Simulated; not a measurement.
# Ti2O6Y2, PBE +U: a self-consistent calculation at fixed positions

Program: an electronic-structure code (development build), plane waves with its own PAW datasets. The cell is a known structure type with other elements put in, at an estimated volume. It was generated, and needn't be a real material.

## Input

Lengths are in Å, energies in eV and positions fractional. Keys for the starting density, mixing and convergence are left out.

```yaml
crystal:
  lattice:
    - [0.0, 4.03179649, 4.03179649]
    - [4.03179649, 0.0, 4.03179649]
    - [4.03179649, 4.03179649, 0.0]
  symmetry: { detect: false, time_reversal: true }
  atoms:
    - { symbol: Ti, position: [0.0, 0.0, 0.0], spin: 1.0 }
    - { symbol: Ti, position: [0.5, 0.5, 0.5], spin: 1.0 }
    - { symbol: O, position: [0.75, 0.25, 0.25] }
    - { symbol: O, position: [0.25, 0.75, 0.75] }
    - { symbol: O, position: [0.25, 0.75, 0.25] }
    - { symbol: O, position: [0.75, 0.25, 0.75] }
    - { symbol: O, position: [0.25, 0.25, 0.75] }
    - { symbol: O, position: [0.75, 0.75, 0.25] }
    - { symbol: "Y", position: [0.25, 0.25, 0.25] }
    - { symbol: "Y", position: [0.75, 0.75, 0.75] }
kpoints:
  mp_grid: { grid: [4, 4, 4], shift: [0.0, 0.0, 0.0] }
magnetization:
  spin_polarized: true
scf:
  occupations: { method: fermi_dirac }
hamiltonian:
  pseudopotentials: { kind: paw }
  xc: pbe
  hubbard:
    projectors: all-electron-ortho-atomic
    sites: [{ species: Ti, l: d, u_eff: 5.87 }]
basis:
  ecutwfc: 420
```

## Result

- Free energy: -16106.7336 eV per cell, -1610.6734 eV per atom (its zero depends on the PAW datasets)
- Energy extrapolated to zero smearing: -16106.7323 eV per cell
- Valence electrons: 82
- k-points at the start of the run: 36
- Spin: collinear
- Total spin moment of the cell: about 2.0 μB

Electrons near each atom are the smooth valence density's integral over a sphere (radii in Å: Ti 1.40, O 0.95, Y 1.40). The spheres may overlap, only waves up to 11 Å⁻¹ are summed, and the values aren't ionic charges. The spin moments are the program's own, from other spheres that don't overlap.

| Atom | Electrons | Spin moment, μB |
|---|---|---|
| Ti 1 | 11.64 | 0.70 |
| Ti 2 | 11.63 | 0.70 |
| O 3 | 5.70 | -0.01 |
| O 4 | 5.70 | -0.01 |
| O 5 | 5.70 | 0.00 |
| O 6 | 5.70 | 0.00 |
| O 7 | 5.70 | 0.00 |
| O 8 | 5.70 | 0.00 |
| Y 9 | 8.50 | 0.02 |
| Y 10 | 8.50 | 0.02 |

Long-wave Fourier components of the smooth valence density, as the integral over the cell of the density times exp(-iG·r), in electrons:

| h k l | d, Å | Re | Im |
|---|---|---|---|
| 0 1 0 | 4.655 | 0.03 | 0.00 |
| 1 1 1 | 4.655 | -0.02 | 0.00 |
| 0 1 1 | 4.032 | 14.4 | 0.00 |
| 1 0 1 | 4.032 | 14.4 | 0.00 |
| 1 1 0 | 4.032 | 14.4 | 0.00 |
| 0 1 -1 | 2.851 | 14.9 | 0.00 |
| 1 0 -1 | 2.851 | 14.8 | 0.00 |
| 1 1 2 | 2.851 | 14.9 | 0.00 |
| 1 2 1 | 2.851 | 14.7 | 0.00 |
| 1 -1 0 | 2.851 | 14.7 | 0.00 |
| 2 1 1 | 2.851 | 14.7 | 0.00 |
| 0 1 2 | 2.431 | -0.15 | 0.00 |
| 0 2 1 | 2.431 | -0.03 | 0.00 |
| 1 1 -1 | 2.431 | 0.14 | 0.00 |

This state isn't known to be the ground state.
